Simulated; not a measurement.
# BaSnAg2S4, r2SCAN50: a self-consistent calculation at fixed positions

Program: an electronic-structure code (development build), plane waves with its own PAW datasets. The cell matches entry 1509717 of the Crystallography Open Database, at 1.045 times its volume per atom.

## Input

Lengths are in Å, energies in eV and positions fractional. Keys for the starting density, mixing and convergence are left out.

```yaml
crystal:
  lattice:
    - [-3.616321, 4.118658, 3.477797]
    - [3.616321, -4.118658, 3.477797]
    - [3.616321, 4.118658, -3.477797]
  atoms:
    - { symbol: Ba, position: [0.0, 0.0, 0.0] }
    - { symbol: Sn, position: [0.5, 0.0, 0.5] }
    - { symbol: Ag, position: [0.2041, 0.5, 0.7041] }
    - { symbol: Ag, position: [0.7959, 0.5, 0.2959] }
    - { symbol: S, position: [0.5335, 0.3959, 0.5262] }
    - { symbol: S, position: [0.8697, 0.0073, 0.4738] }
    - { symbol: S, position: [0.4665, 0.9927, 0.8624] }
    - { symbol: S, position: [0.1303, 0.6041, 0.1376] }
kpoints:
  mp_grid: { grid: [2, 2, 2], shift: [0, 0, 0] }
magnetization:
  spin_polarized: false
scf:
  occupations: { method: fermi_dirac }
hamiltonian:
  pseudopotentials: { kind: paw }
  xc: r2scan50
total_charge: 2
basis:
  ecutwfc: 500
```

## Result

The hybrid ran on the mesh above. Its free energy and density were then corrected to a 4×4×4 mesh, by adding the change that an r2SCAN run showed between the two meshes.

- Free energy: -30850.3573 eV per cell, -3856.2947 eV per atom (its zero depends on the PAW datasets)
- Valence electrons: 84
- k-points at the start of the run: 5
- Spin: not polarised

Electrons near each atom are the smooth valence density's integral over a sphere (radii in Å: Ba 1.40, Sn 1.40, Ag 1.40, S 1.32). The spheres may overlap, only waves up to 11 Å⁻¹ are summed, and the values aren't ionic charges.

| Atom | Electrons |
|---|---|
| Ba 1 | 7.22 |
| Sn 2 | 12.19 |
| Ag 3 | 17.83 |
| Ag 4 | 17.83 |
| S 5 | 5.18 |
| S 6 | 5.18 |
| S 7 | 5.18 |
| S 8 | 5.18 |

Long-wave Fourier components of the smooth valence density, as its integral over the cell times exp(-iG·r), in electrons:

| h k l | d, Å | Re | Im |
|---|---|---|---|
| 0 0 1 | 5.435 | -17.0 | 0.00 |
| 1 -1 0 | 5.435 | -17.0 | 0.00 |
| 0 1 -1 | 5.314 | 2.02 | 0.00 |
| 1 0 0 | 5.314 | 2.02 | 0.00 |
| 0 1 0 | 5.013 | -13.0 | 0.00 |
| 1 0 -1 | 5.013 | -13.0 | 0.00 |
| 1 -1 1 | 4.119 | -17.9 | 0.00 |
| 1 -1 -1 | 3.616 | 31.7 | 0.00 |
| 1 1 -1 | 3.478 | 30.3 | 0.00 |
| 0 1 -2 | 3.182 | 33.6 | -8.77 |
| 1 0 1 | 3.182 | 33.6 | -8.77 |
| 1 -2 1 | 3.182 | 33.6 | -8.77 |
| 2 -1 0 | 3.182 | 33.6 | 8.77 |
| 0 1 1 | 2.990 | 3.63 | 5.65 |

This state isn't known to be the ground state.
